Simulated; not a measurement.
# Bi2Ag2K4, r2SCAN: a self-consistent calculation at fixed positions

Program: an electronic-structure code (development build), plane waves with its own PAW datasets. The cell is a slab in vacuum. It was generated, and needn't be a real material.

## Input

Lengths are in Å, energies in eV and positions fractional. Keys for the starting density, mixing and convergence are left out.

```yaml
crystal:
  lattice:
    - [6.79546, 0.0, 0.0]
    - [-0.011859, 6.380935, 0.0]
    - [0.0, 0.0, 16.727824]
  atoms:
    - { symbol: Bi, position: [0.783214, 0.761708, 0.034963] }
    - { symbol: Bi, position: [0.375153, 0.25896, 0.256193] }
    - { symbol: Ag, position: [0.579627, 0.985221, 0.135285] }
    - { symbol: Ag, position: [0.578792, 0.49002, 0.147064] }
    - { symbol: K, position: [0.111917, 0.760609, 0.216791] }
    - { symbol: K, position: [0.058084, 0.242191, 0.075469] }
    - { symbol: K, position: [0.873964, 0.270262, 0.33245] }
    - { symbol: K, position: [0.534425, 0.76591, 0.356416] }
kpoints:
  mp_grid: { grid: [3, 3, 1], shift: [0.0, 0.0, 0.0] }
magnetization:
  spin_polarized: false
scf:
  occupations: { method: fermi_dirac }
  lower_state_search: "off"
hamiltonian:
  pseudopotentials: { kind: paw }
  xc: r2scan
basis:
  ecutwfc: 500
```

## Result

- Free energy: -46200.5479 eV per cell, -5775.0685 eV per atom (its zero depends on the PAW datasets)
- Energy extrapolated to zero smearing: -46200.4835 eV per cell
- Valence electrons: 104
- k-points at the start of the run: 5
- Spin: not polarised

Electrons near each atom are the smooth valence density's integral over a sphere (radii in Å: Bi 1.40, Ag 1.40, K 1.40). The spheres may overlap, only waves up to 11 Å⁻¹ are summed, and the values aren't ionic charges.

| Atom | Electrons |
|---|---|
| Bi 1 | 12.88 |
| Bi 2 | 12.93 |
| Ag 3 | 18.03 |
| Ag 4 | 18.00 |
| K 5 | 7.82 |
| K 6 | 7.80 |
| K 7 | 7.81 |
| K 8 | 7.80 |

Long-wave Fourier components of the smooth valence density, as its integral over the cell times exp(-iG·r), in electrons:

| h k l | d, Å | Re | Im |
|---|---|---|---|
| 0 0 1 | 16.728 | 37.5 | -73.9 |
| 0 0 2 | 8.364 | -17.4 | -35.0 |
| 1 0 0 | 6.795 | -26.5 | 19.5 |
| 0 1 0 | 6.381 | 0.83 | 0.41 |
| 1 0 1 | 6.296 | -0.57 | 40.6 |
| 1 0 -1 | 6.296 | -12.9 | -8.19 |
| 0 1 1 | 5.962 | -4.13 | 8.40 |
| 0 1 -1 | 5.962 | 8.77 | 6.54 |
| 0 0 3 | 5.576 | -7.66 | -14.7 |
| 1 0 2 | 5.274 | 26.2 | 32.2 |
| 1 0 -2 | 5.274 | 3.10 | -0.56 |
| 0 1 2 | 5.073 | 6.89 | 12.7 |
| 0 1 -2 | 5.073 | 0.88 | 15.6 |
| 1 -1 0 | 4.656 | 14.1 | 2.71 |

This state isn't known to be the ground state.
